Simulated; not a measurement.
# CuSb, r2SCAN: a self-consistent calculation at fixed positions

Program: an electronic-structure code (development build), plane waves with its own PAW datasets. The cell is a known structure type with other elements put in, at an estimated volume. It was generated, and needn't be a real material.

## Input

Lengths are in Å, energies in eV and positions fractional. Keys for the starting density, mixing and convergence are left out.

```yaml
crystal:
  lattice:
    - [0.0, 2.75364167, 2.75364167]
    - [2.75364167, 0.0, 2.75364167]
    - [2.75364167, 2.75364167, 0.0]
  atoms:
    - { symbol: Cu, position: [0.0, 0.0, 0.0], spin: 2.0 }
    - { symbol: Sb, position: [0.5, 0.5, 0.5] }
kpoints:
  mp_grid: { grid: [6, 6, 6], shift: [0.0, 0.0, 0.0] }
magnetization:
  spin_polarized: true
scf:
  occupations: { method: fermi_dirac, width: 0.0682 }
  lower_state_search: "off"
hamiltonian:
  pseudopotentials: { kind: paw }
  xc: r2scan
basis:
  ecutwfc: 500
```

## Result

- Free energy: -13129.9407 eV per cell, -6564.9704 eV per atom (its zero depends on the PAW datasets)
- Energy extrapolated to zero smearing: -13129.9331 eV per cell
- Valence electrons: 34
- k-points at the start of the run: 16
- Spin: collinear, with every site's spin moment under 0.01 μB

Electrons near each atom are the smooth valence density's integral over a sphere (radii in Å: Cu 1.40, Sb 1.40). The spheres may overlap, only waves up to 11 Å⁻¹ are summed, and the values aren't ionic charges.

| Atom | Electrons |
|---|---|
| Cu 1 | 18.47 |
| Sb 2 | 13.02 |

Long-wave Fourier components of the smooth valence density, as its integral over the cell times exp(-iG·r), in electrons:

| h k l | d, Å | Re | Im |
|---|---|---|---|
| 0 0 1 | 3.180 | 5.67 | 0.00 |
| 0 1 0 | 3.180 | 5.67 | 0.00 |
| 1 0 0 | 3.180 | 5.67 | 0.00 |
| 1 1 1 | 3.180 | 5.67 | 0.00 |
| 0 1 1 | 2.754 | 22.1 | 0.00 |
| 1 0 1 | 2.754 | 22.1 | 0.00 |
| 1 1 0 | 2.754 | 22.1 | 0.00 |
| 0 1 -1 | 1.947 | 16.8 | 0.00 |
| 1 0 -1 | 1.947 | 16.8 | 0.00 |
| 1 1 2 | 1.947 | 16.8 | 0.00 |
| 1 -1 0 | 1.947 | 16.8 | 0.00 |
| 1 2 1 | 1.947 | 16.8 | 0.00 |
| 2 1 1 | 1.947 | 16.8 | 0.00 |
| 0 1 2 | 1.661 | 5.06 | 0.00 |

This state isn't known to be the ground state.
